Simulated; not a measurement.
# Ta2O7K2Sr, r2SCAN: a self-consistent calculation at fixed positions

Program: an electronic-structure code (development build), plane waves with its own PAW datasets. The cell is strained, with displaced atoms. It was generated, and needn't be a real material.

## Input

Lengths are in Å, energies in eV and positions fractional. Keys for the starting density, mixing and convergence are left out.

```yaml
crystal:
  lattice:
    - [0.00989, 4.129697, 0.024845]
    - [4.123434, 0.00989, -0.015974]
    - [2.110316, 2.001897, -11.276358]
  atoms:
    - { symbol: Ta, position: [0.39866, 0.414416, 0.194586] }
    - { symbol: Ta, position: [0.580594, 0.603013, 0.811347] }
    - { symbol: O, position: [0.684457, 0.670092, 0.637412] }
    - { symbol: O, position: [0.334192, 0.333825, 0.360597] }
    - { symbol: O, position: [0.511716, 0.528397, 0.9989] }
    - { symbol: O, position: [0.049031, 0.575299, 0.820083] }
    - { symbol: O, position: [0.578621, 0.077524, 0.825271] }
    - { symbol: O, position: [0.921279, 0.395764, 0.166355] }
    - { symbol: O, position: [0.375426, 0.896844, 0.172392] }
    - { symbol: K, position: [0.177999, 0.168837, 0.616545] }
    - { symbol: K, position: [0.82072, 0.801991, 0.383947] }
    - { symbol: Sr, position: [0.01365, 0.010265, 0.992485] }
kpoints:
  mp_grid: { grid: [5, 5, 2], shift: [0.5, 0.0, 0.5] }
magnetization:
  spin_polarized: false
scf:
  occupations: { method: fermi_dirac }
  lower_state_search: "off"
hamiltonian:
  pseudopotentials: { kind: paw }
  xc: r2scan
basis:
  ecutwfc: 500
```

## Result

- Free energy: -30525.3557 eV per cell, -2543.7796 eV per atom (its zero depends on the PAW datasets)
- Energy extrapolated to zero smearing: -30525.3557 eV per cell
- Valence electrons: 96
- k-points at the start of the run: 25
- Spin: not polarised

Electrons near each atom are the smooth valence density's integral over a sphere (radii in Å: Ta 1.40, O 0.95, K 1.40, Sr 1.40). The spheres may overlap, only waves up to 11 Å⁻¹ are summed, and the values aren't ionic charges.

| Atom | Electrons |
|---|---|
| Ta 1 | 11.50 |
| Ta 2 | 11.48 |
| O 3 | 5.65 |
| O 4 | 5.70 |
| O 5 | 5.72 |
| O 6 | 5.76 |
| O 7 | 5.76 |
| O 8 | 5.73 |
| O 9 | 5.75 |
| K 10 | 7.83 |
| K 11 | 7.83 |
| Sr 12 | 7.96 |

Long-wave Fourier components of the smooth valence density, as the integral over the cell of the density times exp(-iG·r), in electrons:

| h k l | d, Å | Re | Im |
|---|---|---|---|
| 0 0 1 | 11.280 | 14.6 | 0.59 |
| 0 0 2 | 5.640 | -15.1 | 0.60 |
| 1 0 0 | 4.071 | -11.2 | -1.03 |
| 0 1 1 | 4.062 | -12.5 | 1.77 |
| 1 0 1 | 4.053 | -14.5 | -0.64 |
| 0 1 0 | 4.051 | -13.0 | 1.80 |
| 0 0 3 | 3.760 | -7.25 | 0.41 |
| 1 0 -1 | 3.638 | 5.13 | -0.51 |
| 0 1 2 | 3.627 | 3.77 | -0.19 |
| 0 1 -1 | 3.604 | 3.28 | -1.01 |
| 1 0 2 | 3.601 | 1.98 | -0.42 |
| 1 0 -2 | 3.065 | 16.0 | 2.53 |
| 0 1 3 | 3.056 | 14.7 | 1.40 |
| 0 1 -2 | 3.032 | 15.3 | 0.48 |

This state isn't known to be the ground state.
